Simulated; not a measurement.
# Ag2Cd4Ga2S8, PBE: a self-consistent calculation at fixed positions

Program: an electronic-structure code (development build), plane waves with its own PAW datasets. The cell is a slab in vacuum. It was generated, and needn't be a real material.

## Input

Lengths are in Å, energies in eV and positions fractional. Keys for the starting density, mixing and convergence are left out.

```yaml
crystal:
  lattice:
    - [10.360063, 0.0, 0.0]
    - [0.116059, 6.81534, 0.0]
    - [0.0, 0.0, 22.56321635]
  atoms:
    - { symbol: Ag, position: [0.36656, 0.325112, 0.59462144] }
    - { symbol: Ag, position: [0.868909, 0.640943, 0.59724056] }
    - { symbol: Cd, position: [0.532262, 0.867231, 0.54224759] }
    - { symbol: Cd, position: [0.318901, 0.164557, 0.42656176] }
    - { symbol: Cd, position: [0.796308, 0.829734, 0.43046859] }
    - { symbol: Cd, position: [0.002916, 0.20085, 0.53291785] }
    - { symbol: Ga, position: [0.670596, 0.307228, 0.47604626] }
    - { symbol: Ga, position: [0.181951, 0.654902, 0.47650914] }
    - { symbol: S, position: [0.471527, 0.113481, 0.50930512] }
    - { symbol: S, position: [0.273809, 0.880412, 0.40438077] }
    - { symbol: S, position: [0.754542, 0.157383, 0.40275944] }
    - { symbol: S, position: [0.983522, 0.817464, 0.50524132] }
    - { symbol: S, position: [0.301208, 0.652058, 0.56939353] }
    - { symbol: S, position: [0.801603, 0.306724, 0.55335071] }
    - { symbol: S, position: [0.605315, 0.579842, 0.45457437] }
    - { symbol: S, position: [0.095186, 0.331982, 0.45348179] }
kpoints:
  mp_grid: { grid: [2, 3, 1], shift: [0.0, 0.5, 0.0] }
magnetization:
  spin_polarized: false
scf:
  occupations: { method: fermi_dirac }
hamiltonian:
  pseudopotentials: { kind: paw }
  xc: pbe
basis:
  ecutwfc: 420
```

## Result

- Free energy: -62978.9494 eV per cell, -3936.1843 eV per atom (its zero depends on the PAW datasets)
- Energy extrapolated to zero smearing: -62978.9370 eV per cell
- Valence electrons: 192
- k-points at the start of the run: 4
- Spin: not polarised

Electrons near each atom are the smooth valence density's integral over a sphere (radii in Å: Ag 1.40, Cd 1.40, Ga 1.40, S 1.32). The spheres may overlap, only waves up to 11 Å⁻¹ are summed, and the values aren't ionic charges.

| Atom | Electrons |
|---|---|
| Ag 1 | 17.94 |
| Ag 2 | 17.84 |
| Cd 3 | 19.10 |
| Cd 4 | 19.01 |
| Cd 5 | 18.70 |
| Cd 6 | 18.99 |
| Ga 7 | 12.72 |
| Ga 8 | 11.89 |
| S 9 | 5.97 |
| S 10 | 5.55 |
| S 11 | 5.43 |
| S 12 | 5.27 |
| S 13 | 5.24 |
| S 14 | 5.50 |
| S 15 | 5.43 |
| S 16 | 5.37 |

Long-wave Fourier components of the smooth valence density, as the integral over the cell of the density times exp(-iG·r), in electrons:

| h k l | d, Å | Re | Im |
|---|---|---|---|
| 0 0 1 | 22.563 | -175 | 4.29 |
| 0 0 2 | 11.282 | 128 | -6.20 |
| 1 0 0 | 10.359 | -3.14 | 3.76 |
| 1 0 1 | 9.414 | 2.21 | -3.13 |
| 1 0 -1 | 9.414 | 2.79 | -4.45 |
| 1 0 2 | 7.630 | -0.22 | 2.93 |
| 1 0 -2 | 7.630 | -1.24 | 4.73 |
| 0 0 3 | 7.521 | -68.6 | 4.50 |
| 0 1 0 | 6.815 | 6.90 | -8.89 |
| 0 1 1 | 6.524 | -8.07 | -7.51 |
| 0 1 -1 | 6.524 | -6.78 | 24.3 |
| 1 0 3 | 6.086 | -2.37 | -3.21 |
| 1 0 -3 | 6.086 | -1.12 | -4.31 |
| 0 1 2 | 5.833 | 9.28 | 17.5 |

This state isn't known to be the ground state.
